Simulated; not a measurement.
# Ca2Se2, r2SCAN: a self-consistent calculation at fixed positions

Program: an electronic-structure code (development build), plane waves with its own PAW datasets. The cell is strained, with displaced atoms. It was generated, and needn't be a real material.

## Input

Lengths are in Å, energies in eV and positions fractional. Keys for the starting density, mixing and convergence are left out.

```yaml
crystal:
  lattice:
    - [-2.979357, -0.005374, 2.926862]
    - [2.943547, 0.093518, 2.891052]
    - [0.098892, 5.917752, 0.088145]
  atoms:
    - { symbol: Ca, position: [0.949353, 0.026776, 0.006876] }
    - { symbol: Ca, position: [0.457889, 0.479053, 0.499525] }
    - { symbol: Se, position: [0.000964, 0.043342, 0.48069] }
    - { symbol: Se, position: [0.498205, 0.525359, 0.006109] }
kpoints:
  mp_grid: { grid: [4, 5, 3], shift: [0.5, 0.0, 0.0] }
magnetization:
  spin_polarized: false
scf:
  occupations: { method: fermi_dirac, width: 0.0866 }
  lower_state_search: "off"
hamiltonian:
  pseudopotentials: { kind: paw }
  xc: r2scan
basis:
  ecutwfc: 500
```

## Result

- Free energy: -14608.4959 eV per cell, -3652.1240 eV per atom (its zero depends on the PAW datasets)
- Energy extrapolated to zero smearing: -14608.4959 eV per cell
- Valence electrons: 52
- k-points at the start of the run: 30
- Spin: not polarised

Electrons near each atom are the smooth valence density's integral over a sphere (radii in Å: Ca 1.40, Se 1.40). The spheres may overlap, only waves up to 11 Å⁻¹ are summed, and the values aren't ionic charges.

| Atom | Electrons |
|---|---|
| Ca 1 | 8.45 |
| Ca 2 | 8.48 |
| Se 3 | 15.23 |
| Se 4 | 15.21 |

Long-wave Fourier components of the smooth valence density, as its integral over the cell times exp(-iG·r), in electrons:

| h k l | d, Å | Re | Im |
|---|---|---|---|
| 0 0 1 | 5.913 | 0.09 | -2.70 |
| 1 0 0 | 4.176 | -0.10 | 0.14 |
| 0 1 0 | 4.122 | -0.36 | -3.54 |
| 0 1 1 | 3.455 | -11.3 | 3.70 |
| 1 0 -1 | 3.414 | -11.9 | 4.74 |
| 1 0 1 | 3.408 | -11.8 | 2.29 |
| 0 1 -1 | 3.312 | -10.4 | 5.94 |
| 1 -1 0 | 2.960 | 31.6 | 8.03 |
| 0 0 2 | 2.957 | 32.5 | 1.34 |
| 1 1 0 | 2.908 | 31.3 | -1.66 |
| 1 -1 -1 | 2.683 | -0.78 | 2.53 |
| 1 1 1 | 2.641 | 0.32 | -1.69 |
| 1 -1 1 | 2.612 | 0.20 | -1.00 |
| 1 1 -1 | 2.579 | 1.01 | 1.82 |

This state isn't known to be the ground state.
